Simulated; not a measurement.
# P2Si2, a composed functional: a self-consistent calculation at fixed positions

Program: an electronic-structure code (development build), plane waves with its own PAW datasets. The cell is a slab in vacuum. It was generated, and needn't be a real material.

## Input

Lengths are in Å, energies in eV and positions fractional. Keys for the starting density, mixing and convergence are left out.

```yaml
crystal:
  lattice:
    - [3.476058, 0.0, 0.0]
    - [1.799654, 3.118006, 0.0]
    - [0.0, 0.0, 17.816656]
  atoms:
    - { symbol: P, position: [0.472655, 0.429043, 0.100891] }
    - { symbol: P, position: [0.793425, 0.783643, 0.273731] }
    - { symbol: Si, position: [0.117767, 0.135211, 0.064] }
    - { symbol: Si, position: [0.468732, 0.388752, 0.234686] }
kpoints:
  mp_grid: { grid: [6, 6, 1], shift: [0.0, 0.0, 0.0] }
magnetization:
  spin_polarized: false
scf:
  occupations: { method: gaussian, width: 0.1314 }
  lower_state_search: "off"
hamiltonian:
  pseudopotentials: { kind: paw }
  xc:
    exchange: { pbe: { weight: 1.0, kappa: 1.226, mu: 0.1306 } }
    correlation: lyp
basis:
  ecutwfc: 420
```

## Result

- Free energy: -2724.2993 eV per cell, -681.0748 eV per atom (its zero depends on the PAW datasets)
- Energy extrapolated to zero smearing: -2724.2886 eV per cell
- Valence electrons: 18
- k-points at the start of the run: 20
- Spin: not polarised

Electrons near each atom are the smooth valence density's integral over a sphere (radii in Å: P 1.39, Si 1.40). The spheres may overlap, only waves up to 11 Å⁻¹ are summed, and the values aren't ionic charges.

| Atom | Electrons |
|---|---|
| P 1 | 5.14 |
| P 2 | 4.99 |
| Si 3 | 3.89 |
| Si 4 | 3.95 |

Long-wave Fourier components of the smooth valence density, as its integral over the cell times exp(-iG·r), in electrons:

| h k l | d, Å | Re | Im |
|---|---|---|---|
| 0 0 1 | 17.817 | 7.09 | -13.0 |
| 0 0 2 | 8.908 | -3.88 | -6.00 |
| 0 0 3 | 5.939 | 0.62 | -0.07 |
| 0 0 4 | 4.454 | 1.96 | -4.80 |
| 0 0 5 | 3.563 | -3.88 | -4.43 |
| 0 1 0 | 3.118 | -1.41 | -0.59 |
| 0 1 1 | 3.071 | -0.46 | -0.71 |
| 0 1 -1 | 3.071 | -1.13 | -3.05 |
| 1 1 0 | 3.062 | 0.54 | 1.71 |
| 1 1 1 | 3.017 | 3.45 | -0.18 |
| 1 1 -1 | 3.017 | -0.41 | -0.33 |
| 1 0 0 | 3.011 | -1.54 | 0.53 |
| 0 0 6 | 2.969 | -4.05 | 1.17 |
| 1 0 1 | 2.969 | 0.25 | 0.05 |

This state isn't known to be the ground state.
